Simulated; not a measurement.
# F6FeSn, r2SCAN: a self-consistent calculation at fixed positions

Program: an electronic-structure code (development build), plane waves with its own PAW datasets. The cell is a slab in vacuum. It was generated, and needn't be a real material.

## Input

Lengths are in Å, energies in eV and positions fractional. Keys for the starting density, mixing and convergence are left out.

```yaml
crystal:
  lattice:
    - [5.599555, 0.0, 0.0]
    - [-2.471873, -4.663949, 0.0]
    - [0.0, 0.0, 19.179482]
  atoms:
    - { symbol: F, position: [0.51169, 0.695717, 0.205393] }
    - { symbol: F, position: [0.308015, 0.70131, 0.065049] }
    - { symbol: F, position: [0.43174, 0.259023, 0.11643] }
    - { symbol: F, position: [0.931227, 0.716713, 0.156336] }
    - { symbol: F, position: [0.83558, 0.071944, 0.070823] }
    - { symbol: F, position: [0.793182, 0.564332, 0.029493] }
    - { symbol: Fe, position: [0.68193, 0.179635, 0.179801], spin: 4.0 }
    - { symbol: Sn, position: [0.0773, 0.897427, 0.062702] }
kpoints:
  mp_grid: { grid: [4, 4, 1], shift: [0.5, 0.0, 0.0] }
magnetization:
  spin_polarized: true
scf:
  occupations: { method: fermi_dirac }
hamiltonian:
  pseudopotentials: { kind: paw }
  xc: r2scan
basis:
  ecutwfc: 500
```

## Result

- Free energy: -15379.7288 eV per cell, -1922.4661 eV per atom (its zero depends on the PAW datasets)
- Energy extrapolated to zero smearing: -15379.7168 eV per cell
- Valence electrons: 72
- k-points at the start of the run: 8
- Spin: collinear
- Total spin moment of the cell: about 4.0 μB

Electrons near each atom are the smooth valence density's integral over a sphere (radii in Å: F 0.96, Fe 1.40, Sn 1.40). The spheres may overlap, only waves up to 11 Å⁻¹ are summed, and the values aren't ionic charges. The spin moments are the program's own, from other spheres that don't overlap.

| Atom | Electrons | Spin moment, μB |
|---|---|---|
| F 1 | 6.60 | 0.08 |
| F 2 | 6.67 | 0.00 |
| F 3 | 6.67 | 0.05 |
| F 4 | 6.72 | 0.01 |
| F 5 | 6.70 | 0.01 |
| F 6 | 6.76 | 0.00 |
| Fe 7 | 14.50 | 3.44 |
| Sn 8 | 12.60 | 0.00 |

Long-wave Fourier components of the smooth valence density, as its integral over the cell times exp(-iG·r), in electrons:

| h k l | d, Å | Re | Im |
|---|---|---|---|
| 0 0 1 | 19.180 | 49.9 | -43.8 |
| 0 0 2 | 9.590 | 7.12 | -50.7 |
| 0 0 3 | 6.393 | -15.5 | -26.1 |
| 1 0 0 | 4.948 | -0.10 | 13.6 |
| 0 0 4 | 4.795 | -7.74 | -5.50 |
| 1 0 1 | 4.791 | 16.8 | 12.0 |
| 1 0 -1 | 4.791 | -5.23 | 0.03 |
| 0 1 0 | 4.664 | 7.82 | 6.49 |
| 1 -1 0 | 4.651 | -5.45 | -11.0 |
| 0 1 1 | 4.532 | 6.22 | 1.28 |
| 0 1 -1 | 4.532 | 5.45 | 12.1 |
| 1 -1 1 | 4.520 | -4.71 | -5.19 |
| 1 -1 -1 | 4.520 | 2.21 | -17.3 |
| 1 0 2 | 4.397 | 22.3 | -7.12 |

This state isn't known to be the ground state.
